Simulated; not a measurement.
# Au5KH, PBE: a self-consistent calculation at fixed positions

Program: an electronic-structure code (development build), plane waves with its own PAW datasets. The cell is a crystal's, with a point defect. It was generated, and needn't be a real material.

## Input

Lengths are in Å, energies in eV and positions fractional. Keys for the starting density, mixing and convergence are left out.

```yaml
crystal:
  lattice:
    - [2.891487, 4.978531, 0.027804]
    - [-2.889362, 4.977304, -0.03861]
    - [0.052576, -0.004939, 4.580685]
  atoms:
    - { symbol: Au, position: [0.495319, 0.503468, 0.514379] }
    - { symbol: Au, position: [0.50062, 0.00229, 0.502947] }
    - { symbol: Au, position: [0.998873, 0.503414, 0.507216] }
    - { symbol: Au, position: [0.326839, 0.332745, 0.991643] }
    - { symbol: Au, position: [0.665543, 0.674973, 0.991833] }
    - { symbol: K, position: [0.989915, 0.005542, 0.996544] }
    - { symbol: H, position: [0.187462, 0.827276, 0.502291] }
kpoints:
  mp_grid: { grid: [4, 4, 4], shift: [0.5, 0.5, 0.5] }
magnetization:
  spin_polarized: false
scf:
  occupations: { method: fermi_dirac }
  lower_state_search: "off"
hamiltonian:
  pseudopotentials: { kind: paw }
  xc: pbe
total_charge: 1
basis:
  ecutwfc: 420
```

## Result

- Free energy: -67314.3145 eV per cell, -9616.3306 eV per atom (its zero depends on the PAW datasets)
- Energy extrapolated to zero smearing: -67314.2800 eV per cell
- Valence electrons: 104
- k-points at the start of the run: 32
- Spin: not polarised

Electrons near each atom are the smooth valence density's integral over a sphere (radii in Å: Au 1.40, K 1.40, H 0.66). The spheres may overlap, only waves up to 11 Å⁻¹ are summed, and the values aren't ionic charges.

| Atom | Electrons |
|---|---|
| Au 1 | 17.77 |
| Au 2 | 17.72 |
| Au 3 | 17.72 |
| Au 4 | 17.73 |
| Au 5 | 17.73 |
| K 6 | 7.86 |
| H 7 | 0.55 |

Long-wave Fourier components of the smooth valence density, as its integral over the cell times exp(-iG·r), in electrons:

| h k l | d, Å | Re | Im |
|---|---|---|---|
| 1 0 0 | 5.000 | -23.7 | -0.99 |
| 0 1 0 | 4.997 | -23.3 | 1.32 |
| 1 1 0 | 4.978 | -24.9 | 0.77 |
| 0 0 1 | 4.580 | -9.16 | 4.10 |
| 0 1 -1 | 3.412 | 5.88 | 1.13 |
| 1 0 1 | 3.409 | 5.70 | -0.39 |
| 1 1 -1 | 3.374 | 4.01 | -0.03 |
| 1 1 1 | 3.367 | 3.93 | -0.55 |
| 1 0 -1 | 3.346 | 5.50 | 2.28 |
| 0 1 1 | 3.342 | 5.70 | -2.89 |
| 1 -1 0 | 2.890 | 15.7 | 1.26 |
| 2 1 0 | 2.878 | 16.2 | -0.25 |
| 1 2 0 | 2.877 | 16.4 | 0.11 |
| 2 0 0 | 2.500 | 22.5 | 0.37 |

This state isn't known to be the ground state.
